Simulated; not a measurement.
# N4P2Li2Bi2O2Br2, r2SCAN: a self-consistent calculation at fixed positions

Program: an electronic-structure code (development build), plane waves with its own PAW datasets. The cell is a stack of two films. It was generated, and needn't be a real material.

## Input

Lengths are in Å, energies in eV and positions fractional. Keys for the starting density, mixing and convergence are left out.

```yaml
crystal:
  lattice:
    - [4.190778, -0.006656, 0.001995]
    - [-1.134863, 4.019254, -0.000108]
    - [0.005817, 0.001303, 12.215507]
  atoms:
    - { symbol: "N", position: [0.401928, 0.495338, 0.314092] }
    - { symbol: "N", position: [0.030121, 0.905443, 0.255799] }
    - { symbol: "N", position: [0.818881, 0.303545, 0.193] }
    - { symbol: "N", position: [0.550342, 0.608219, 0.077349] }
    - { symbol: P, position: [0.70048, 0.570633, 0.208333] }
    - { symbol: P, position: [0.021005, 0.223978, 0.295027] }
    - { symbol: Li, position: [0.051961, 0.286266, 0.034459] }
    - { symbol: Li, position: [0.371283, 0.929917, 0.121974] }
    - { symbol: Bi, position: [0.417405, 0.102802, 0.767408] }
    - { symbol: Bi, position: [0.909954, 0.598045, 0.589896] }
    - { symbol: O, position: [0.42204, 0.599885, 0.680393] }
    - { symbol: O, position: [0.913971, 0.104282, 0.67811] }
    - { symbol: Br, position: [0.419287, 0.096948, 0.474358] }
    - { symbol: Br, position: [0.919274, 0.598354, 0.883059] }
kpoints:
  mp_grid: { grid: [5, 5, 2], shift: [0.5, 0.0, 0.0] }
magnetization:
  spin_polarized: false
scf:
  occupations: { method: fermi_dirac }
  lower_state_search: "off"
hamiltonian:
  pseudopotentials: { kind: paw }
  xc: r2scan
basis:
  ecutwfc: 500
```

## Result

- Free energy: -35008.2434 eV per cell, -2500.5888 eV per atom (its zero depends on the PAW datasets)
- Energy extrapolated to zero smearing: -35008.1641 eV per cell
- Valence electrons: 92
- k-points at the start of the run: 26
- Spin: not polarised

Electrons near each atom are the smooth valence density's integral over a sphere (radii in Å: N 1.02, P 1.39, Li 1.40, Bi 1.40, O 0.95, Br 1.40). The spheres may overlap, only waves up to 11 Å⁻¹ are summed, and the values aren't ionic charges.

| Atom | Electrons |
|---|---|
| N 1 | 5.07 |
| N 2 | 5.48 |
| N 3 | 5.80 |
| N 4 | 4.86 |
| P 5 | 7.97 |
| P 6 | 7.57 |
| Li 7 | 2.76 |
| Li 8 | 3.40 |
| Bi 9 | 12.64 |
| Bi 10 | 12.62 |
| O 11 | 5.66 |
| O 12 | 5.66 |
| Br 13 | 6.13 |
| Br 14 | 6.18 |

Long-wave Fourier components of the smooth valence density, as its integral over the cell times exp(-iG·r), in electrons:

| h k l | d, Å | Re | Im |
|---|---|---|---|
| 0 0 1 | 12.216 | -8.48 | 7.94 |
| 0 0 2 | 6.108 | -20.7 | -16.5 |
| 0 0 3 | 4.072 | 3.09 | 3.61 |
| 1 0 0 | 4.031 | 0.23 | 2.43 |
| 0 1 0 | 4.017 | -6.14 | -1.88 |
| 1 0 1 | 3.829 | -1.34 | -2.03 |
| 1 0 -1 | 3.827 | -5.39 | 3.64 |
| 0 1 1 | 3.817 | -0.42 | 3.51 |
| 0 1 -1 | 3.816 | 0.39 | -4.85 |
| 1 0 2 | 3.366 | 12.2 | -1.19 |
| 1 0 -2 | 3.363 | -4.90 | 7.25 |
| 0 1 2 | 3.357 | -2.56 | 13.2 |
| 0 1 -2 | 3.356 | -12.8 | 0.63 |
| 1 -1 0 | 3.338 | -0.14 | -10.3 |

This state isn't known to be the ground state.
